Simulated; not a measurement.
# ZnNi2, HSE06: a self-consistent calculation at fixed positions

Program: an electronic-structure code (development build), plane waves with its own PAW datasets. The cell is a known structure type with other elements put in, at an estimated volume. It was generated, and needn't be a real material.

## Input

Lengths are in Å, energies in eV and positions fractional. Keys for the starting density, mixing and convergence are left out.

```yaml
crystal:
  lattice:
    - [0.0, 2.593984, 2.593984]
    - [2.593984, 0.0, 2.593984]
    - [2.593984, 2.593984, 0.0]
  atoms:
    - { symbol: Zn, position: [0.0, 0.0, 0.0], spin: 0.0 }
    - { symbol: Ni, position: [0.25, 0.25, 0.25], spin: 2.0 }
    - { symbol: Ni, position: [0.75, 0.75, 0.75], spin: 2.0 }
kpoints:
  mp_grid: { grid: [6, 6, 6], shift: [0, 0, 0] }
magnetization:
  spin_polarized: true
scf:
  occupations: { method: cold, width: 0.0146 }
hamiltonian:
  pseudopotentials: { kind: paw }
  xc: hse06
basis:
  ecutwfc: 420
```

## Result

- Free energy: -14992.8033 eV per cell, -4997.6011 eV per atom (its zero depends on the PAW datasets)
- Energy extrapolated to zero smearing: -14992.8033 eV per cell
- Valence electrons: 48
- k-points at the start of the run: 16
- Spin: collinear
- Total spin moment of the cell: about 0.5 μB

Electrons near each atom are the smooth valence density's integral over a sphere (radii in Å: Zn 1.40, Ni 1.38). The spheres may overlap, only waves up to 11 Å⁻¹ are summed, and the values aren't ionic charges. The spin moments are the program's own, from other spheres that don't overlap.

| Atom | Electrons | Spin moment, μB |
|---|---|---|
| Zn 1 | 12.38 | -0.03 |
| Ni 2 | 18.07 | 0.35 |
| Ni 3 | 18.07 | 0.35 |

Long-wave Fourier components of the smooth valence density, as its integral over the cell times exp(-iG·r), in electrons:

| h k l | d, Å | Re | Im |
|---|---|---|---|
| 0 0 1 | 2.995 | 8.42 | 0.00 |
| 0 1 0 | 2.995 | 8.42 | 0.00 |
| 1 0 0 | 2.995 | 8.42 | 0.00 |
| 1 1 1 | 2.995 | 8.42 | 0.00 |
| 0 1 1 | 2.594 | -17.5 | 0.00 |
| 1 0 1 | 2.594 | -17.5 | 0.00 |
| 1 1 0 | 2.594 | -17.5 | 0.00 |
| 0 1 -1 | 1.834 | 25.5 | 0.00 |
| 1 0 -1 | 1.834 | 25.5 | 0.00 |
| 1 1 2 | 1.834 | 25.5 | 0.00 |
| 1 -1 0 | 1.834 | 25.5 | 0.00 |
| 1 2 1 | 1.834 | 25.5 | 0.00 |
| 2 1 1 | 1.834 | 25.5 | 0.00 |
| 0 1 2 | 1.564 | 5.02 | 0.00 |

This state isn't known to be the ground state.
